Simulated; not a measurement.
# F2O2Cl2Pb4, PBEsol with spin-orbit coupling: a self-consistent calculation at fixed positions

Program: an electronic-structure code (development build), plane waves with its own PAW datasets. The cell is strained, with displaced atoms. It was generated, and needn't be a real material.

## Input

Lengths are in Å, energies in eV and positions fractional. Keys for the starting density, mixing and convergence are left out.

```yaml
crystal:
  lattice:
    - [-5.993811, 0.001482, 0.03251]
    - [0.001476, -6.053844, 0.028772]
    - [-0.036178, 2.995419, 6.314857]
  atoms:
    - { symbol: F, position: [0.506178, 0.25249, 0.502336] }
    - { symbol: F, position: [0.520911, 0.747316, 0.486638] }
    - { symbol: O, position: [0.00935, 0.258742, 0.492784] }
    - { symbol: O, position: [0.987956, 0.769788, 0.502243] }
    - { symbol: Cl, position: [0.787429, 0.266603, 0.001962] }
    - { symbol: Cl, position: [0.226457, 0.741814, 0.978749] }
    - { symbol: Pb, position: [0.777295, 0.947245, 0.311905] }
    - { symbol: Pb, position: [0.233811, 0.394635, 0.282597] }
    - { symbol: Pb, position: [0.783131, 0.601195, 0.708032] }
    - { symbol: Pb, position: [0.20855, 0.084274, 0.686167] }
kpoints:
  mp_grid: { grid: [3, 4, 3], shift: [0.5, 0.0, 0.5] }
magnetization:
  noncollinear: true
  spin_orbit: true
scf:
  occupations: { method: fermi_dirac }
hamiltonian:
  pseudopotentials: { kind: paw_fr }
  xc: pbesol
basis:
  ecutwfc: 420
```

## Result

- Free energy: -52018.2031 eV per cell, -5201.8203 eV per atom (its zero depends on the PAW datasets)
- Energy extrapolated to zero smearing: -52018.2031 eV per cell
- Valence electrons: 96
- k-points at the start of the run: 19
- Spin: spinor wavefunctions, with every site's spin moment under 0.01 μB

Electrons near each atom are the smooth valence density's integral over a sphere (radii in Å: F 0.96, O 0.95, Cl 1.28, Pb 1.40). The spheres may overlap, only waves up to 11 Å⁻¹ are summed, and the values aren't ionic charges.

| Atom | Electrons |
|---|---|
| F 1 | 6.64 |
| F 2 | 6.63 |
| O 3 | 5.58 |
| O 4 | 5.54 |
| Cl 5 | 6.12 |
| Cl 6 | 6.12 |
| Pb 7 | 11.88 |
| Pb 8 | 11.76 |
| Pb 9 | 11.80 |
| Pb 10 | 11.88 |

Long-wave Fourier components of the smooth valence density, as its integral over the cell times exp(-iG·r), in electrons:

| h k l | d, Å | Re | Im |
|---|---|---|---|
| 0 0 1 | 6.329 | -27.0 | -0.09 |
| 1 0 0 | 5.994 | 8.78 | 1.18 |
| 0 1 0 | 5.482 | 1.68 | -2.15 |
| 0 1 -1 | 5.441 | 0.32 | 1.42 |
| 1 0 1 | 4.376 | 1.19 | 0.43 |
| 1 0 -1 | 4.328 | 1.74 | -3.77 |
| 1 1 0 | 4.054 | -9.13 | 0.16 |
| 1 -1 1 | 4.039 | 13.2 | 0.43 |
| 1 -1 0 | 4.037 | 12.5 | 1.24 |
| 1 1 -1 | 4.018 | -14.0 | 0.23 |
| 0 1 1 | 3.477 | -7.27 | -0.35 |
| 0 1 -2 | 3.446 | 2.86 | 0.22 |
| 0 0 2 | 3.164 | 2.69 | 1.02 |
| 0 2 -1 | 3.027 | -16.1 | 1.64 |

This state isn't known to be the ground state.
